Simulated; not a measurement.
# Ag2CrSe4, a composed functional: a self-consistent calculation at fixed positions

Program: an electronic-structure code (development build), plane waves with its own PAW datasets. The cell is a crystal's, with a point defect. It was generated, and needn't be a real material.

## Input

Lengths are in Å, energies in eV and positions fractional. Keys for the starting density, mixing and convergence are left out.

```yaml
crystal:
  lattice:
    - [5.50409, 3.180849, 0.045257]
    - [-1.808209, 3.134971, -0.016118]
    - [0.045737, -2.099346, 7.035806]
  atoms:
    - { symbol: Ag, position: [0.053277, 0.271633, 0.429703] }
    - { symbol: Ag, position: [0.585333, 0.674853, 0.429722] }
    - { symbol: Cr, position: [0.019765, 0.966822, 0.028387] }
    - { symbol: Se, position: [0.121971, 0.372692, 0.7878] }
    - { symbol: Se, position: [0.62133, 0.859427, 0.767209] }
    - { symbol: Se, position: [0.389358, 0.134034, 0.177464] }
    - { symbol: Se, position: [0.8552, 0.598915, 0.198962] }
kpoints:
  mp_grid: { grid: [3, 5, 3], shift: [0.5, 0.0, 0.0] }
magnetization:
  spin_polarized: false
scf:
  occupations: { method: fermi_dirac, width: 0.0186 }
  lower_state_search: "off"
hamiltonian:
  pseudopotentials: { kind: paw }
  xc: { exchange: { pbe: 0.41, b88: 0.59 }, correlation: lda }
total_charge: -1
basis:
  ecutwfc: 420
```

## Result

- Free energy: -40761.3501 eV per cell, -5823.0500 eV per atom (its zero depends on the PAW datasets)
- Energy extrapolated to zero smearing: -40761.3435 eV per cell
- Valence electrons: 117
- k-points at the start of the run: 23
- Spin: not polarised

Electrons near each atom are the smooth valence density's integral over a sphere (radii in Å: Ag 1.40, Cr 1.40, Se 1.40). The spheres may overlap, only waves up to 11 Å⁻¹ are summed, and the values aren't ionic charges.

| Atom | Electrons |
|---|---|
| Ag 1 | 18.15 |
| Ag 2 | 18.27 |
| Cr 3 | 13.34 |
| Se 4 | 15.04 |
| Se 5 | 14.97 |
| Se 6 | 15.09 |
| Se 7 | 15.30 |

Long-wave Fourier components of the smooth valence density, as its integral over the cell times exp(-iG·r), in electrons:

| h k l | d, Å | Re | Im |
|---|---|---|---|
| 0 0 1 | 7.035 | -2.69 | -15.3 |
| 1 0 0 | 6.299 | 11.6 | 3.67 |
| 1 0 -1 | 5.043 | 6.46 | -4.34 |
| 1 0 1 | 4.406 | 12.2 | -7.02 |
| 0 0 2 | 3.517 | -11.9 | 9.44 |
| 0 1 -1 | 3.512 | 19.1 | -2.60 |
| 0 1 0 | 3.497 | -0.72 | -0.56 |
| 1 0 -2 | 3.264 | 11.1 | -5.14 |
| 2 0 0 | 3.150 | 26.1 | -22.4 |
| 1 1 -1 | 3.112 | 13.6 | 23.0 |
| 1 -1 0 | 3.103 | 22.5 | 16.4 |
| 2 0 -1 | 3.031 | -38.2 | 26.1 |
| 1 -1 1 | 3.025 | -37.6 | -30.8 |
| 1 1 0 | 3.014 | -40.3 | -26.4 |

This state isn't known to be the ground state.
